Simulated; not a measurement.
# SrCoO2, a composed functional: a self-consistent calculation at fixed positions

Program: an electronic-structure code (development build), plane waves with its own PAW datasets. The cell is a known structure type with other elements put in, at an estimated volume. It was generated, and needn't be a real material.

## Input

Lengths are in Å, energies in eV and positions fractional. Keys for the starting density, mixing and convergence are left out.

```yaml
crystal:
  lattice:
    - [4.024069, 0.0, 0.0]
    - [0.0, 4.024069, 0.0]
    - [0.0, 0.0, 3.50354]
  atoms:
    - { symbol: Sr, position: [0.5, 0.5, 0.5] }
    - { symbol: Co, position: [0.0, 0.0, 0.0], spin: 3.0 }
    - { symbol: O, position: [0.5, 0.0, 0.0] }
    - { symbol: O, position: [0.0, 0.5, 0.0] }
kpoints:
  mp_grid: { grid: [5, 5, 5], shift: [0, 0, 0] }
magnetization:
  spin_polarized: true
scf:
  occupations: { method: gaussian, width: 0.1668 }
hamiltonian:
  pseudopotentials: { kind: paw }
  xc: { exchange: pbe, correlation: pbe, exx: { coeff: 0.131 } }
basis:
  ecutwfc: 420
```

## Result

- Free energy: -9807.7122 eV per cell, -2451.9281 eV per atom (its zero depends on the PAW datasets)
- Energy extrapolated to zero smearing: -9807.7112 eV per cell
- Valence electrons: 39
- k-points at the start of the run: 18
- Spin: collinear
- Total spin moment of the cell: about 3.0 μB

Electrons near each atom are the smooth valence density's integral over a sphere (radii in Å: Sr 1.40, Co 1.39, O 0.95). The spheres may overlap, only waves up to 11 Å⁻¹ are summed, and the values aren't ionic charges. The spin moments are the program's own, from other spheres that don't overlap.

| Atom | Electrons | Spin moment, μB |
|---|---|---|
| Sr 1 | 8.09 | -0.01 |
| Co 2 | 16.53 | 2.50 |
| O 3 | 5.68 | 0.17 |
| O 4 | 5.68 | 0.17 |

Long-wave Fourier components of the smooth valence density, as its integral over the cell times exp(-iG·r), in electrons:

| h k l | d, Å | Re | Im |
|---|---|---|---|
| 0 1 0 | 4.024 | 7.74 | 0.00 |
| 1 0 0 | 4.024 | 7.74 | 0.00 |
| 0 0 1 | 3.503 | 17.7 | 0.00 |
| 1 1 0 | 2.845 | 7.74 | 0.00 |
| 1 -1 0 | 2.845 | 7.64 | 0.00 |
| 0 1 1 | 2.642 | 15.5 | 0.00 |
| 0 1 -1 | 2.642 | 15.5 | 0.00 |
| 1 0 1 | 2.642 | 15.5 | 0.00 |
| 1 0 -1 | 2.642 | 15.5 | 0.00 |
| 1 1 1 | 2.209 | 0.58 | 0.00 |
| 1 1 -1 | 2.209 | 0.58 | 0.00 |
| 1 -1 1 | 2.209 | 0.57 | 0.00 |
| 1 -1 -1 | 2.209 | 0.57 | 0.00 |
| 0 2 0 | 2.012 | 18.1 | 0.00 |

This state isn't known to be the ground state.
